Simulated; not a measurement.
# CaIrCl3, PBE: a self-consistent calculation at fixed positions

Program: an electronic-structure code (development build), plane waves with its own PAW datasets. The cell is a known structure type with other elements put in, at an estimated volume. It was generated, and needn't be a real material.

## Input

Lengths are in Å, energies in eV and positions fractional. Keys for the starting density, mixing and convergence are left out.

```yaml
crystal:
  lattice:
    - [4.767855, 0.0, 0.0]
    - [0.0, 4.767855, 0.0]
    - [0.0, 0.0, 4.767855]
  atoms:
    - { symbol: Ca, position: [0.5, 0.5, 0.5] }
    - { symbol: Ir, position: [0.0, 0.0, 0.0] }
    - { symbol: Cl, position: [0.0, 0.5, 0.0] }
    - { symbol: Cl, position: [0.5, 0.0, 0.0] }
    - { symbol: Cl, position: [0.0, 0.0, 0.5] }
kpoints:
  mp_grid: { grid: [4, 4, 4], shift: [0.0, 0.0, 0.0] }
magnetization:
  spin_polarized: false
scf:
  occupations: { method: fermi_dirac, width: 0.021 }
  lower_state_search: "off"
hamiltonian:
  pseudopotentials: { kind: paw }
  xc: pbe
basis:
  ecutwfc: 420
```

## Result

- Free energy: -16993.5992 eV per cell, -3398.7198 eV per atom (its zero depends on the PAW datasets)
- Energy extrapolated to zero smearing: -16993.5911 eV per cell
- Valence electrons: 48
- k-points at the start of the run: 10
- Spin: not polarised

Electrons near each atom are the smooth valence density's integral over a sphere (radii in Å: Ca 1.40, Ir 1.40, Cl 1.28). The spheres may overlap, only waves up to 11 Å⁻¹ are summed, and the values aren't ionic charges.

| Atom | Electrons |
|---|---|
| Ca 1 | 8.18 |
| Ir 2 | 16.23 |
| Cl 3 | 6.38 |
| Cl 4 | 6.38 |
| Cl 5 | 6.38 |

Long-wave Fourier components of the smooth valence density, as its integral over the cell times exp(-iG·r), in electrons:

| h k l | d, Å | Re | Im |
|---|---|---|---|
| 0 0 1 | 4.768 | 11.6 | 0.00 |
| 0 1 0 | 4.768 | 11.6 | 0.00 |
| 1 0 0 | 4.768 | 11.6 | 0.00 |
| 0 1 1 | 3.371 | 13.0 | 0.00 |
| 0 1 -1 | 3.371 | 13.0 | 0.00 |
| 1 0 1 | 3.371 | 13.0 | 0.00 |
| 1 0 -1 | 3.371 | 13.0 | 0.00 |
| 1 1 0 | 3.371 | 13.0 | 0.00 |
| 1 -1 0 | 3.371 | 13.0 | 0.00 |
| 1 1 1 | 2.753 | -5.15 | 0.00 |
| 1 1 -1 | 2.753 | -5.15 | 0.00 |
| 1 -1 1 | 2.753 | -5.15 | 0.00 |
| 1 -1 -1 | 2.753 | -5.15 | 0.00 |
| 0 0 2 | 2.384 | 19.0 | 0.00 |

This state isn't known to be the ground state.
